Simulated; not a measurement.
# Mo2H8, r2SCAN with spin-orbit coupling: a self-consistent calculation at fixed positions

Program: an electronic-structure code (development build), plane waves with its own PAW datasets. The cell is a known structure type with other elements put in, then strained and with its atoms displaced. It was generated, and needn't be a real material.

## Input

Lengths are in Å, energies in eV and positions fractional. Keys for the starting density, mixing and convergence are left out.

```yaml
crystal:
  lattice:
    - [-0.000811, 4.320842, 0.003816]
    - [4.213531, -2.161212, -0.000456]
    - [-0.148359, 2.15404, -7.254633]
  atoms:
    - { symbol: Mo, position: [0.970149, 0.790296, 0.757003] }
    - { symbol: Mo, position: [0.074808, 0.227614, 0.234404] }
    - { symbol: H, position: [0.99196, 0.461316, 0.802355] }
    - { symbol: H, position: [0.314149, 0.045073, 0.702005] }
    - { symbol: H, position: [0.028527, 0.558357, 0.192959] }
    - { symbol: H, position: [0.676108, 0.941631, 0.301543] }
    - { symbol: H, position: [0.748589, 0.64017, 0.580459] }
    - { symbol: H, position: [0.683156, 0.882296, 0.92706] }
    - { symbol: H, position: [0.245471, 0.32946, 0.418131] }
    - { symbol: H, position: [0.332083, 0.170914, 0.070362] }
kpoints:
  mp_grid: { grid: [5, 4, 3], shift: [0.5, 0.0, 0.0] }
magnetization:
  noncollinear: true
  spin_orbit: true
scf:
  occupations: { method: gaussian, width: 0.0482 }
hamiltonian:
  pseudopotentials: { kind: paw_fr }
  xc: r2scan
basis:
  ecutwfc: 500
```

## Result

- Free energy: -10039.7339 eV per cell, -1003.9734 eV per atom (its zero depends on the PAW datasets)
- Energy extrapolated to zero smearing: -10039.7275 eV per cell
- Valence electrons: 36
- k-points at the start of the run: 31
- Spin: spinor wavefunctions, with every site's spin moment under 0.01 μB

Electrons near each atom are the smooth valence density's integral over a sphere (radii in Å: Mo 1.40, H 0.66). The spheres may overlap, only waves up to 11 Å⁻¹ are summed, and the values aren't ionic charges.

| Atom | Electrons |
|---|---|
| Mo 1 | 12.86 |
| Mo 2 | 12.82 |
| H 3 | 0.69 |
| H 4 | 0.91 |
| H 5 | 0.66 |
| H 6 | 0.73 |
| H 7 | 0.66 |
| H 8 | 0.69 |
| H 9 | 0.70 |
| H 10 | 0.82 |

Long-wave Fourier components of the smooth valence density, as its integral over the cell times exp(-iG·r), in electrons:

| h k l | d, Å | Re | Im |
|---|---|---|---|
| 0 0 1 | 7.256 | 1.85 | 0.07 |
| 0 1 0 | 4.212 | 3.90 | -0.31 |
| 1 0 0 | 3.726 | 17.4 | -2.46 |
| 1 -1 1 | 3.724 | 16.5 | -0.93 |
| 1 -1 0 | 3.710 | 9.40 | -0.78 |
| 1 0 1 | 3.706 | -4.78 | 0.55 |
| 0 1 -1 | 3.676 | 18.9 | -1.56 |
| 0 0 2 | 3.628 | -18.6 | -0.93 |
| 0 1 1 | 3.611 | -16.9 | 0.46 |
| 1 0 -1 | 3.026 | 6.18 | -1.09 |
| 1 -1 2 | 3.022 | -6.29 | 0.18 |
| 1 -1 -1 | 2.999 | -14.5 | 1.67 |
| 1 0 2 | 2.994 | -16.6 | 1.44 |
| 0 1 -2 | 2.778 | -0.79 | -0.42 |

A later search on this cell and these settings reached a state 209 meV per atom lower, so the state above isn't the ground state.
